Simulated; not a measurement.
# C8Li8, PBE: a self-consistent calculation at fixed positions

Program: an electronic-structure code (development build), plane waves with its own PAW datasets. The cell is a slab in vacuum. It was generated, and needn't be a real material.

## Input

Lengths are in Å, energies in eV and positions fractional. Keys for the starting density, mixing and convergence are left out.

```yaml
crystal:
  lattice:
    - [3.728643, 0.0, 0.0]
    - [1.887759, 3.71543, 0.0]
    - [0.0, 0.0, 24.834042]
  atoms:
    - { symbol: C, position: [0.708634, 0.081317, 0.095859] }
    - { symbol: C, position: [0.322135, 0.911867, 0.242025] }
    - { symbol: C, position: [0.797852, 0.81069, 0.385665] }
    - { symbol: C, position: [0.393408, 0.740652, 0.533956] }
    - { symbol: C, position: [0.85775, 0.806854, 0.05313] }
    - { symbol: C, position: [0.420913, 0.703195, 0.199418] }
    - { symbol: C, position: [0.890065, 0.604055, 0.341864] }
    - { symbol: C, position: [0.462345, 0.501364, 0.497043] }
    - { symbol: Li, position: [0.130692, 0.256079, 0.046678] }
    - { symbol: Li, position: [0.716261, 0.113666, 0.192162] }
    - { symbol: Li, position: [0.20822, 0.008603, 0.333573] }
    - { symbol: Li, position: [0.808939, 0.897995, 0.482716] }
    - { symbol: Li, position: [0.471013, 0.63266, 0.114762] }
    - { symbol: Li, position: [0.000354, 0.526379, 0.259126] }
    - { symbol: Li, position: [0.542918, 0.415311, 0.410037] }
    - { symbol: Li, position: [0.059826, 0.343186, 0.55297] }
kpoints:
  mp_grid: { grid: [5, 5, 1], shift: [0.5, 0.5, 0.0] }
magnetization:
  spin_polarized: false
scf:
  occupations: { method: fermi_dirac }
  lower_state_search: "off"
hamiltonian:
  pseudopotentials: { kind: paw }
  xc: pbe
basis:
  ecutwfc: 420
```

## Result

- Free energy: -3642.3148 eV per cell, -227.6447 eV per atom (its zero depends on the PAW datasets)
- Energy extrapolated to zero smearing: -3642.3146 eV per cell
- Valence electrons: 56
- k-points at the start of the run: 13
- Spin: not polarised

Electrons near each atom are the smooth valence density's integral over a sphere (radii in Å: C 1.06, Li 1.40). The spheres may overlap, only waves up to 11 Å⁻¹ are summed, and the values aren't ionic charges.

| Atom | Electrons |
|---|---|
| C 1 | 3.77 |
| C 2 | 4.10 |
| C 3 | 4.04 |
| C 4 | 4.12 |
| C 5 | 3.72 |
| C 6 | 4.09 |
| C 7 | 4.03 |
| C 8 | 4.15 |
| Li 9 | 2.85 |
| Li 10 | 2.84 |
| Li 11 | 2.86 |
| Li 12 | 2.84 |
| Li 13 | 2.98 |
| Li 14 | 2.93 |
| Li 15 | 2.79 |
| Li 16 | 2.65 |

Long-wave Fourier components of the smooth valence density, as its integral over the cell times exp(-iG·r), in electrons:

| h k l | d, Å | Re | Im |
|---|---|---|---|
| 0 0 1 | 24.834 | -8.29 | -28.6 |
| 0 0 2 | 12.417 | 6.48 | -4.85 |
| 0 0 3 | 8.278 | -6.23 | -4.40 |
| 0 0 4 | 6.208 | 4.15 | -8.60 |
| 0 0 5 | 4.967 | -3.35 | -0.12 |
| 0 0 6 | 4.139 | -1.42 | -13.9 |
| 0 1 0 | 3.715 | -0.30 | 9.70 |
| 0 1 1 | 3.675 | 11.6 | -5.32 |
| 0 1 -1 | 3.675 | -0.65 | -1.50 |
| 0 1 2 | 3.559 | -4.06 | -3.29 |
| 0 1 -2 | 3.559 | -0.76 | 1.17 |
| 0 0 7 | 3.548 | -12.4 | 4.80 |
| 0 1 3 | 3.390 | 0.67 | -2.35 |
| 0 1 -3 | 3.390 | 2.05 | 0.30 |

This state isn't known to be the ground state.
